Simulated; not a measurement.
# NdO3V, PBE: a self-consistent calculation at fixed positions

Program: an electronic-structure code (development build), plane waves with its own PAW datasets. The cell is disordered. It was generated, and needn't be a real material.

## Input

Lengths are in Å, energies in eV and positions fractional. Keys for the starting density, mixing and convergence are left out.

```yaml
crystal:
  lattice:
    - [3.90603, 0.820875, -0.291123]
    - [0.361612, 3.89387, -0.045194]
    - [-0.768373, -0.357123, 4.161715]
  atoms:
    - { symbol: Nd, position: [0.168453, 0.367844, 0.283131] }
    - { symbol: O, position: [0.80931, 0.985406, 0.341851] }
    - { symbol: O, position: [0.830024, 0.902026, 0.755379] }
    - { symbol: O, position: [0.916643, 0.476924, 0.727546] }
    - { symbol: V, position: [0.434945, 0.739246, 0.892891] }
kpoints:
  mp_grid: { grid: [5, 5, 5], shift: [0.5, 0.0, 0.0] }
magnetization:
  spin_polarized: false
scf:
  occupations: { method: fermi_dirac }
  lower_state_search: "off"
hamiltonian:
  pseudopotentials: { kind: paw }
  xc: pbe
basis:
  ecutwfc: 420
```

## Result

- Free energy: -11939.4968 eV per cell, -2387.8994 eV per atom (its zero depends on the PAW datasets)
- Energy extrapolated to zero smearing: -11939.2686 eV per cell
- Valence electrons: 45
- k-points at the start of the run: 63
- Spin: not polarised

Electrons near each atom are the smooth valence density's integral over a sphere (radii in Å: Nd 1.40, O 0.95, V 1.40). The spheres may overlap, only waves up to 11 Å⁻¹ are summed, and the values aren't ionic charges.

| Atom | Electrons |
|---|---|
| Nd 1 | 11.76 |
| O 2 | 5.55 |
| O 3 | 5.56 |
| O 4 | 5.65 |
| V 5 | 12.18 |

Long-wave Fourier components of the smooth valence density, as the integral over the cell of the density times exp(-iG·r), in electrons:

| h k l | d, Å | Re | Im |
|---|---|---|---|
| 0 0 1 | 4.092 | 2.67 | 3.04 |
| 0 1 0 | 3.734 | -2.18 | 5.83 |
| 1 0 0 | 3.708 | 3.60 | 0.28 |
| 1 0 -1 | 3.159 | -1.93 | -0.24 |
| 1 1 0 | 3.095 | -5.42 | -0.13 |
| 0 1 -1 | 2.810 | 9.50 | 7.64 |
| 1 1 -1 | 2.804 | -3.78 | -10.8 |
| 0 1 1 | 2.710 | -11.4 | 6.16 |
| 1 0 1 | 2.464 | -11.3 | -6.02 |
| 1 -1 0 | 2.328 | 0.53 | 14.1 |
| 1 1 1 | 2.230 | 9.05 | -4.14 |
| 1 -1 -1 | 2.148 | -4.04 | 6.29 |
| 0 0 2 | 2.046 | -8.94 | 9.27 |
| 1 0 -2 | 2.011 | -7.86 | 0.99 |

This state isn't known to be the ground state. Spin polarisation was switched off, and a magnetic state may lie much lower.
